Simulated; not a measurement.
# Pr4Pd4GeSn3, a composed functional +U: a self-consistent calculation at fixed positions

Program: an electronic-structure code (development build), plane waves with its own PAW datasets. The cell is a crystal's, with a point defect. It was generated, and needn't be a real material.

## Input

Lengths are in Å, energies in eV and positions fractional. Keys for the starting density, mixing and convergence are left out.

```yaml
crystal:
  lattice:
    - [7.612526, 0.07554, 0.202659]
    - [0.047295, 4.681398, -0.17338]
    - [0.216323, -0.295598, 7.920918]
  atoms:
    - { symbol: Pr, position: [0.994491, 0.250608, 0.696769] }
    - { symbol: Pr, position: [0.498659, 0.742831, 0.199639] }
    - { symbol: Pr, position: [0.503625, 0.25856, 0.805293] }
    - { symbol: Pr, position: [0.996362, 0.741042, 0.299104] }
    - { symbol: Pd, position: [0.192551, 0.23797, 0.08757] }
    - { symbol: Pd, position: [0.307034, 0.746277, 0.584056] }
    - { symbol: Pd, position: [0.699003, 0.249229, 0.415337] }
    - { symbol: Pd, position: [0.803172, 0.757754, 0.91616] }
    - { symbol: Ge, position: [0.299797, 0.253662, 0.42305] }
    - { symbol: Sn, position: [0.20485, 0.753836, 0.912088] }
    - { symbol: Sn, position: [0.790346, 0.253634, 0.090143] }
    - { symbol: Sn, position: [0.697613, 0.747397, 0.589757] }
kpoints:
  mp_grid: { grid: [3, 4, 3], shift: [0.5, 0.0, 0.5] }
magnetization:
  spin_polarized: false
scf:
  occupations: { method: methfessel_paxton, width: 0.0195 }
hamiltonian:
  pseudopotentials: { kind: paw }
  xc: { exchange: rpbe, correlation: pbe }
  hubbard:
    projectors: all-electron-ortho-atomic
    sites:
      - { species: Pd, l: d, u_eff: 3.73 }
      - { species: Pr, l: f, u_eff: 2.94 }
basis:
  ecutwfc: 420
```

## Result

- Free energy: -78096.9693 eV per cell, -6508.0808 eV per atom (its zero depends on the PAW datasets)
- Energy extrapolated to zero smearing: -78096.9693 eV per cell
- Valence electrons: 180
- k-points at the start of the run: 19
- Spin: not polarised

Electrons near each atom are the smooth valence density's integral over a sphere (radii in Å: Pr 1.40, Pd 1.40, Ge 1.40, Sn 1.40). The spheres may overlap, only waves up to 11 Å⁻¹ are summed, and the values aren't ionic charges.

| Atom | Electrons |
|---|---|
| Pr 1 | 10.34 |
| Pr 2 | 10.34 |
| Pr 3 | 10.36 |
| Pr 4 | 10.33 |
| Pd 5 | 17.38 |
| Pd 6 | 17.39 |
| Pd 7 | 17.43 |
| Pd 8 | 17.43 |
| Ge 9 | 12.85 |
| Sn 10 | 12.40 |
| Sn 11 | 12.43 |
| Sn 12 | 12.42 |

Eigenvalues of the Hubbard occupation matrices (for one spin):

- Pr 1 4f: 0.01 0.01 0.01 0.01 0.02 0.03 0.98
- Pr 2 4f: 0.01 0.01 0.01 0.01 0.02 0.03 0.98
- Pr 3 4f: 0.01 0.01 0.01 0.01 0.02 0.03 0.98
- Pr 4 4f: 0.01 0.01 0.01 0.01 0.02 0.03 0.98
- Pd 5 4d: 0.93 0.94 0.94 0.96 0.96
- Pd 6 4d: 0.92 0.93 0.94 0.96 0.96
- Pd 7 4d: 0.93 0.93 0.94 0.96 0.96
- Pd 8 4d: 0.93 0.93 0.94 0.96 0.96

Long-wave Fourier components of the smooth valence density, as its integral over the cell times exp(-iG·r), in electrons:

| h k l | d, Å | Re | Im |
|---|---|---|---|
| 0 0 1 | 7.896 | -0.70 | -0.03 |
| 1 0 0 | 7.603 | -1.16 | 0.84 |
| 1 0 1 | 5.634 | 17.7 | 0.38 |
| 1 0 -1 | 5.332 | 17.5 | 1.78 |
| 0 1 0 | 4.671 | -0.24 | -0.88 |
| 0 1 -1 | 4.159 | 22.6 | 1.32 |
| 1 1 0 | 4.021 | 0.82 | -0.77 |
| 0 0 2 | 3.948 | 21.9 | -0.24 |
| 1 -1 0 | 3.939 | 1.39 | 0.02 |
| 0 1 1 | 3.894 | -18.7 | 1.78 |
| 2 0 0 | 3.801 | -46.3 | 0.80 |
| 1 -1 1 | 3.662 | 10.7 | -1.41 |
| 1 1 -1 | 3.636 | -10.1 | -1.30 |
| 1 0 2 | 3.585 | -12.4 | -2.32 |

This state isn't known to be the ground state.
